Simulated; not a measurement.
# Sn8Rh2F2, r2SCAN: a self-consistent calculation at fixed positions

Program: an electronic-structure code (development build), plane waves with its own PAW datasets. The cell is a known structure type with other elements put in, at an estimated volume. It was generated, and needn't be a real material.

## Input

Lengths are in Å, energies in eV and positions fractional. Keys for the starting density, mixing and convergence are left out.

```yaml
crystal:
  lattice:
    - [0.0, 6.533267, 0.0]
    - [6.533267, 0.0, 0.0]
    - [3.266633, 3.266633, -5.506654]
  atoms:
    - { symbol: Sn, position: [0.70283, 0.52337, 0.2738] }
    - { symbol: Sn, position: [0.52337, 0.02337, 0.2738] }
    - { symbol: Sn, position: [0.02337, 0.20283, 0.2738] }
    - { symbol: Sn, position: [0.20283, 0.70283, 0.2738] }
    - { symbol: Sn, position: [0.79717, 0.29717, 0.7262] }
    - { symbol: Sn, position: [0.97663, 0.79717, 0.7262] }
    - { symbol: Sn, position: [0.47663, 0.97663, 0.7262] }
    - { symbol: Sn, position: [0.29717, 0.47663, 0.7262] }
    - { symbol: Rh, position: [0.25, 0.25, 0.5] }
    - { symbol: Rh, position: [0.75, 0.75, 0.5] }
    - { symbol: F, position: [0.0, 0.0, 0.0] }
    - { symbol: F, position: [0.5, 0.5, 0.0] }
kpoints:
  mp_grid: { grid: [3, 3, 3], shift: [0.0, 0.0, 0.5] }
magnetization:
  spin_polarized: false
scf:
  occupations: { method: fermi_dirac }
  lower_state_search: "off"
hamiltonian:
  pseudopotentials: { kind: paw }
  xc: r2scan
basis:
  ecutwfc: 500
```

## Result

- Free energy: -62758.4418 eV per cell, -5229.8702 eV per atom (its zero depends on the PAW datasets)
- Energy extrapolated to zero smearing: -62758.3790 eV per cell
- Valence electrons: 160
- k-points at the start of the run: 6
- Spin: not polarised

Electrons near each atom are the smooth valence density's integral over a sphere (radii in Å: Sn 1.40, Rh 1.40, F 0.96). The spheres may overlap, only waves up to 11 Å⁻¹ are summed, and the values aren't ionic charges.

| Atom | Electrons |
|---|---|
| Sn 1 | 12.25 |
| Sn 2 | 12.25 |
| Sn 3 | 12.25 |
| Sn 4 | 12.25 |
| Sn 5 | 12.25 |
| Sn 6 | 12.25 |
| Sn 7 | 12.25 |
| Sn 8 | 12.25 |
| Rh 9 | 16.44 |
| Rh 10 | 16.44 |
| F 11 | 6.69 |
| F 12 | 6.69 |

Long-wave Fourier components of the smooth valence density, as its integral over the cell times exp(-iG·r), in electrons:

| h k l | d, Å | Re | Im |
|---|---|---|---|
| 0 0 1 | 5.507 | -30.1 | 0.00 |
| 1 1 1 | 4.620 | 16.0 | 0.00 |
| 1 -1 0 | 4.620 | 16.0 | 0.00 |
| 1 1 0 | 3.539 | -9.28 | 0.00 |
| 1 1 2 | 3.539 | -9.28 | 0.00 |
| 1 -1 1 | 3.539 | -9.28 | 0.00 |
| 1 -1 -1 | 3.539 | -9.28 | 0.00 |
| 0 2 1 | 3.267 | 4.84 | 0.00 |
| 2 0 1 | 3.267 | 4.84 | 0.00 |
| 1 2 2 | 2.824 | 30.8 | 0.00 |
| 1 -2 0 | 2.824 | -30.8 | 0.00 |
| 1 -2 -1 | 2.824 | -30.8 | 0.00 |
| 2 1 2 | 2.824 | -30.8 | 0.00 |
| 2 -1 0 | 2.824 | 30.8 | 0.00 |

This state isn't known to be the ground state.
